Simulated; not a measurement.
# Cl6Sc2Cs2, PBE: a self-consistent calculation at fixed positions

Program: an electronic-structure code (development build), plane waves with its own PAW datasets. The cell is strained, with displaced atoms. It was generated, and needn't be a real material.

## Input

Lengths are in Å, energies in eV and positions fractional. Keys for the starting density, mixing and convergence are left out.

```yaml
crystal:
  lattice:
    - [7.438034, 0.06447, -0.019422]
    - [-3.663184, 6.287428, -0.038785]
    - [-0.015974, -0.046056, 5.992834]
  atoms:
    - { symbol: Cl, position: [0.170587, 0.835065, 0.247671] }
    - { symbol: Cl, position: [0.321246, 0.153653, 0.75006] }
    - { symbol: Cl, position: [0.157176, 0.31817, 0.24956] }
    - { symbol: Cl, position: [0.824061, 0.141786, 0.748538] }
    - { symbol: Cl, position: [0.670801, 0.826359, 0.246174] }
    - { symbol: Cl, position: [0.84005, 0.685239, 0.765322] }
    - { symbol: Sc, position: [0.007643, 0.009602, 0.99146] }
    - { symbol: Sc, position: [0.981175, 0.975797, 0.506995] }
    - { symbol: Cs, position: [0.361782, 0.685025, 0.727099] }
    - { symbol: Cs, position: [0.688753, 0.335313, 0.232236] }
kpoints:
  mp_grid: { grid: [3, 3, 3], shift: [0.5, 0.5, 0.0] }
magnetization:
  spin_polarized: false
scf:
  occupations: { method: fermi_dirac }
  lower_state_search: "off"
hamiltonian:
  pseudopotentials: { kind: paw }
  xc: pbe
basis:
  ecutwfc: 420
```

## Result

- Free energy: -22109.7281 eV per cell, -2210.9728 eV per atom (its zero depends on the PAW datasets)
- Energy extrapolated to zero smearing: -22109.6754 eV per cell
- Valence electrons: 82
- k-points at the start of the run: 14
- Spin: not polarised

Electrons near each atom are the smooth valence density's integral over a sphere (radii in Å: Cl 1.28, Sc 1.40, Cs 1.40). The spheres may overlap, only waves up to 11 Å⁻¹ are summed, and the values aren't ionic charges.

| Atom | Electrons |
|---|---|
| Cl 1 | 6.25 |
| Cl 2 | 6.27 |
| Cl 3 | 6.27 |
| Cl 4 | 6.30 |
| Cl 5 | 6.26 |
| Cl 6 | 6.32 |
| Sc 7 | 9.81 |
| Sc 8 | 9.77 |
| Cs 9 | 6.69 |
| Cs 10 | 6.69 |

Long-wave Fourier components of the smooth valence density, as its integral over the cell times exp(-iG·r), in electrons:

| h k l | d, Å | Re | Im |
|---|---|---|---|
| 1 0 0 | 6.459 | 18.6 | 1.75 |
| 1 -1 0 | 6.361 | 19.2 | 0.68 |
| 0 1 0 | 6.318 | 20.8 | 2.21 |
| 0 0 1 | 5.992 | 0.56 | 0.81 |
| 1 0 -1 | 4.420 | 0.49 | 0.76 |
| 0 1 -1 | 4.381 | 1.18 | -4.94 |
| 1 -1 1 | 4.369 | -0.07 | 0.84 |
| 1 0 1 | 4.366 | 0.56 | -0.44 |
| 1 -1 -1 | 4.354 | 0.70 | -3.14 |
| 0 1 1 | 4.315 | -1.25 | 0.45 |
| 2 -1 0 | 3.719 | 14.1 | -1.03 |
| 1 1 0 | 3.693 | 13.9 | -0.63 |
| 1 -2 0 | 3.638 | 14.2 | -1.11 |
| 2 0 0 | 3.229 | -1.79 | 1.53 |

This state isn't known to be the ground state.
